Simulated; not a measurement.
# Sb2AsSe2, PBE: a self-consistent calculation at fixed positions

Program: an electronic-structure code (development build), plane waves with its own PAW datasets. The cell is a known structure type with other elements put in, at an estimated volume. It was generated, and needn't be a real material.

## Input

Lengths are in Å, energies in eV and positions fractional. Keys for the starting density, mixing and convergence are left out.

```yaml
crystal:
  lattice:
    - [1.985821, 3.439536, 0.0]
    - [-1.985821, 3.439536, 0.0]
    - [0.0, -2.293024, 9.496076]
  atoms:
    - { symbol: Sb, position: [0.39, 0.39, 0.17] }
    - { symbol: Sb, position: [0.5988, 0.5988, 0.7964] }
    - { symbol: As, position: [0.208, 0.208, 0.624] }
    - { symbol: Se, position: [0.779, 0.779, 0.337] }
    - { symbol: Se, position: [0.9951, 0.9951, 0.9853] }
kpoints:
  mp_grid: { grid: [5, 5, 2], shift: [0.5, 0.5, 0.0] }
magnetization:
  spin_polarized: false
scf:
  occupations: { method: fermi_dirac }
  lower_state_search: "off"
hamiltonian:
  pseudopotentials: { kind: paw }
  xc: pbe
basis:
  ecutwfc: 420
```

## Result

- Free energy: -28763.4718 eV per cell, -5752.6944 eV per atom (its zero depends on the PAW datasets)
- Energy extrapolated to zero smearing: -28763.4247 eV per cell
- Valence electrons: 77
- k-points at the start of the run: 18
- Spin: not polarised

Electrons near each atom are the smooth valence density's integral over a sphere (radii in Å: Sb 1.40, As 1.40, Se 1.40). The spheres may overlap, only waves up to 11 Å⁻¹ are summed, and the values aren't ionic charges.

| Atom | Electrons |
|---|---|
| Sb 1 | 12.93 |
| Sb 2 | 12.97 |
| As 3 | 13.78 |
| Se 4 | 14.87 |
| Se 5 | 14.99 |

Long-wave Fourier components of the smooth valence density, as its integral over the cell times exp(-iG·r), in electrons:

| h k l | d, Å | Re | Im |
|---|---|---|---|
| 0 0 1 | 9.496 | 7.84 | -0.43 |
| 0 0 2 | 4.748 | -8.81 | -1.50 |
| 0 1 0 | 3.415 | 1.27 | 0.91 |
| 1 1 -1 | 3.415 | 1.27 | -0.90 |
| 1 0 0 | 3.415 | 1.27 | 0.91 |
| 0 1 -1 | 3.343 | -3.62 | 0.23 |
| 1 1 0 | 3.343 | -3.63 | -0.23 |
| 1 0 -1 | 3.343 | -3.62 | 0.23 |
| 0 0 3 | 3.165 | 13.0 | 4.37 |
| 0 1 1 | 3.097 | 8.79 | 0.63 |
| 1 1 -2 | 3.097 | 8.81 | -0.64 |
| 1 0 1 | 3.097 | 8.79 | 0.63 |
| 0 1 -2 | 2.945 | 45.6 | -8.78 |
| 1 1 1 | 2.945 | 45.6 | 8.78 |

This state isn't known to be the ground state.
